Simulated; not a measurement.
# Fe6Si2, a composed functional: a self-consistent calculation at fixed positions

Program: an electronic-structure code (development build), plane waves with its own PAW datasets. The cell is a known structure type with other elements put in, then strained and with its atoms displaced. It was generated, and needn't be a real material.

## Input

Lengths are in Å, energies in eV and positions fractional. Keys for the starting density, mixing and convergence are left out.

```yaml
crystal:
  lattice:
    - [5.01992, 0.031418, -0.179852]
    - [-2.482751, 4.292125, 0.160503]
    - [-0.168062, 0.076153, 4.599167]
  atoms:
    - { symbol: Fe, position: [0.987391, 0.31063, 0.243389] }
    - { symbol: Fe, position: [0.674132, 0.685907, 0.243114] }
    - { symbol: Fe, position: [0.326722, 0.985399, 0.246981] }
    - { symbol: Fe, position: [0.667156, 0.987291, 0.774649] }
    - { symbol: Fe, position: [0.343023, 0.33203, 0.777126] }
    - { symbol: Fe, position: [0.984612, 0.661356, 0.742267] }
    - { symbol: Si, position: [0.989648, 0.980373, 0.993252] }
    - { symbol: Si, position: [0.328958, 0.668116, 0.501404] }
kpoints:
  mp_grid: { grid: [4, 4, 4], shift: [0.0, 0.5, 0.0] }
magnetization:
  spin_polarized: false
scf:
  occupations: { method: gaussian, width: 0.2669 }
  lower_state_search: "off"
hamiltonian:
  pseudopotentials: { kind: paw }
  xc: { exchange: rpw86, correlation: pbe }
basis:
  ecutwfc: 420
```

## Result

- Free energy: -28319.6375 eV per cell, -3539.9547 eV per atom (its zero depends on the PAW datasets)
- Energy extrapolated to zero smearing: -28319.3078 eV per cell
- Valence electrons: 104
- k-points at the start of the run: 32
- Spin: not polarised

Electrons near each atom are the smooth valence density's integral over a sphere (radii in Å: Fe 1.40, Si 1.40). The spheres may overlap, only waves up to 11 Å⁻¹ are summed, and the values aren't ionic charges.

| Atom | Electrons |
|---|---|
| Fe 1 | 15.93 |
| Fe 2 | 16.13 |
| Fe 3 | 16.26 |
| Fe 4 | 16.27 |
| Fe 5 | 16.02 |
| Fe 6 | 15.99 |
| Si 7 | 6.76 |
| Si 8 | 5.65 |

Long-wave Fourier components of the smooth valence density, as its integral over the cell times exp(-iG·r), in electrons:

| h k l | d, Å | Re | Im |
|---|---|---|---|
| 0 0 1 | 4.588 | 5.24 | -0.23 |
| 1 0 0 | 4.357 | 1.51 | 0.97 |
| 0 1 0 | 4.306 | 4.00 | 4.20 |
| 1 -1 0 | 4.303 | 2.94 | 2.75 |
| 1 -1 -1 | 3.271 | 1.59 | -0.32 |
| 1 0 -1 | 3.235 | 0.29 | 2.84 |
| 0 1 1 | 3.194 | 3.21 | -6.14 |
| 1 0 1 | 3.089 | -1.11 | 0.10 |
| 0 1 -1 | 3.088 | 2.72 | 0.07 |
| 1 -1 1 | 3.022 | 5.75 | 2.52 |
| 1 1 0 | 2.506 | -28.6 | -1.26 |
| 2 -1 0 | 2.505 | -29.9 | 0.41 |
| 1 -2 0 | 2.475 | -28.2 | 2.08 |
| 0 0 2 | 2.294 | -55.0 | 3.21 |

This state isn't known to be the ground state.
